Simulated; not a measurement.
# As4Pa2, ωPBEh: a self-consistent calculation at fixed positions

Program: an electronic-structure code (development build), plane waves with its own PAW datasets. The cell is strained, with displaced atoms. It was generated, and needn't be a real material.

## Input

Lengths are in Å, energies in eV and positions fractional. Keys for the starting density, mixing and convergence are left out.

```yaml
crystal:
  lattice:
    - [3.89972, -0.095297, -0.085325]
    - [-0.095297, 3.978876, 0.089135]
    - [-0.174757, 0.182561, 8.176625]
  atoms:
    - { symbol: As, position: [0.985594, 0.499449, 0.329146] }
    - { symbol: As, position: [0.509657, 0.010761, 0.672951] }
    - { symbol: As, position: [0.992001, 0.002307, 0.005026] }
    - { symbol: As, position: [0.500634, 0.546064, 0.006052] }
    - { symbol: Pa, position: [0.024806, 0.513046, 0.732104] }
    - { symbol: Pa, position: [0.503496, 0.996377, 0.275012] }
kpoints:
  mp_grid: { grid: [3, 3, 2], shift: [0, 0, 0] }
magnetization:
  spin_polarized: false
scf:
  occupations: { method: fermi_dirac, width: 0.0149 }
hamiltonian:
  pseudopotentials: { kind: paw }
  xc: wpbeh
basis:
  ecutwfc: 420
```

## Result

The hybrid ran on the mesh above. Its free energy and density were then corrected to a 5×5×3 mesh, by adding the change that a PBE run showed between the two meshes.

- Free energy: -46701.6142 eV per cell, -7783.6024 eV per atom (its zero depends on the PAW datasets)
- Valence electrons: 86
- k-points at the start of the run: 10
- Spin: not polarised

Electrons near each atom are the smooth valence density's integral over a sphere (radii in Å: As 1.40, Pa 1.40). The spheres may overlap, only waves up to 11 Å⁻¹ are summed, and the values aren't ionic charges.

| Atom | Electrons |
|---|---|
| As 1 | 14.40 |
| As 2 | 14.39 |
| As 3 | 14.23 |
| As 4 | 14.24 |
| Pa 5 | 9.66 |
| Pa 6 | 9.69 |

Long-wave Fourier components of the smooth valence density, as its integral over the cell times exp(-iG·r), in electrons:

| h k l | d, Å | Re | Im |
|---|---|---|---|
| 0 0 1 | 8.165 | 11.9 | -0.83 |
| 0 0 2 | 4.082 | -3.46 | -0.86 |
| 0 1 0 | 3.973 | 0.49 | 3.05 |
| 1 0 0 | 3.894 | -0.14 | 1.46 |
| 0 1 1 | 3.634 | 0.74 | 11.1 |
| 1 0 -1 | 3.573 | -1.26 | 7.60 |
| 0 1 -1 | 3.513 | -0.06 | -4.68 |
| 1 0 1 | 3.459 | 1.49 | -8.08 |
| 0 1 2 | 2.911 | 0.03 | -11.7 |
| 1 0 -2 | 2.878 | 0.58 | -14.1 |
| 1 -1 0 | 2.848 | -8.65 | 2.96 |
| 0 1 -2 | 2.788 | 0.53 | 16.5 |
| 1 0 2 | 2.761 | -0.18 | 14.3 |
| 1 -1 -1 | 2.742 | 29.0 | 4.41 |

This state isn't known to be the ground state.
